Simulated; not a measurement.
# I3GaCu, a composed functional: a self-consistent calculation at fixed positions

Program: an electronic-structure code (development build), plane waves with its own PAW datasets. The cell is a crystal's, with a point defect. It was generated, and needn't be a real material.

## Input

Lengths are in Å, energies in eV and positions fractional. Keys for the starting density, mixing and convergence are left out.

```yaml
crystal:
  lattice:
    - [0.046155, 6.235111, -0.014314]
    - [6.205785, 0.046155, -0.021697]
    - [3.146341, 3.154072, -5.882648]
  atoms:
    - { symbol: I, position: [0.647508, 0.629122, 0.222672] }
    - { symbol: I, position: [0.130364, 0.150574, 0.235159] }
    - { symbol: I, position: [0.88036, 0.351713, 0.752806] }
    - { symbol: Ga, position: [0.74183, 0.260509, 0.475181] }
    - { symbol: Cu, position: [0.495866, 0.494184, 0.007842] }
kpoints:
  mp_grid: { grid: [2, 2, 2], shift: [0, 0, 0] }
magnetization:
  spin_polarized: false
scf:
  occupations: { method: gaussian, width: 0.2041 }
hamiltonian:
  pseudopotentials: { kind: paw }
  xc: { exchange: pbesol, correlation: pbesol, exx: { coeff: 0.351 } }
basis:
  ecutwfc: 420
```

## Result

The hybrid ran on the mesh above. Its free energy and density were then corrected to a 4×4×3 mesh, by adding the change that a PBEsol run showed between the two meshes.

- Free energy: -32770.7190 eV per cell, -6554.1438 eV per atom (its zero depends on the PAW datasets)
- Valence electrons: 83
- k-points at the start of the run: 8
- Spin: not polarised

Electrons near each atom are the smooth valence density's integral over a sphere (radii in Å: I 1.40, Ga 1.40, Cu 1.40). The spheres may overlap, only waves up to 11 Å⁻¹ are summed, and the values aren't ionic charges.

| Atom | Electrons |
|---|---|
| I 1 | 15.16 |
| I 2 | 15.15 |
| I 3 | 15.07 |
| Ga 4 | 11.81 |
| Cu 5 | 18.33 |

Long-wave Fourier components of the smooth valence density, as its integral over the cell times exp(-iG·r), in electrons:

| h k l | d, Å | Re | Im |
|---|---|---|---|
| 0 0 1 | 5.864 | 10.3 | -16.9 |
| 1 0 1 | 5.516 | -24.3 | -0.19 |
| 0 1 1 | 5.501 | -9.24 | 4.74 |
| 1 0 0 | 5.495 | -6.20 | 21.5 |
| 0 1 0 | 5.469 | -28.0 | -24.6 |
| 1 1 1 | 4.431 | -6.98 | 1.25 |
| 1 -1 0 | 4.366 | 19.1 | 0.99 |
| 1 1 2 | 3.549 | 22.1 | 36.6 |
| 1 1 0 | 3.522 | 22.5 | -32.9 |
| 1 -1 -1 | 3.505 | 29.9 | 33.8 |
| 1 -1 1 | 3.499 | 25.8 | -32.1 |
| 1 0 2 | 3.319 | -26.4 | 3.12 |
| 0 1 2 | 3.318 | -4.21 | 3.04 |
| 1 0 -1 | 3.306 | -9.52 | -16.6 |

This state isn't known to be the ground state.
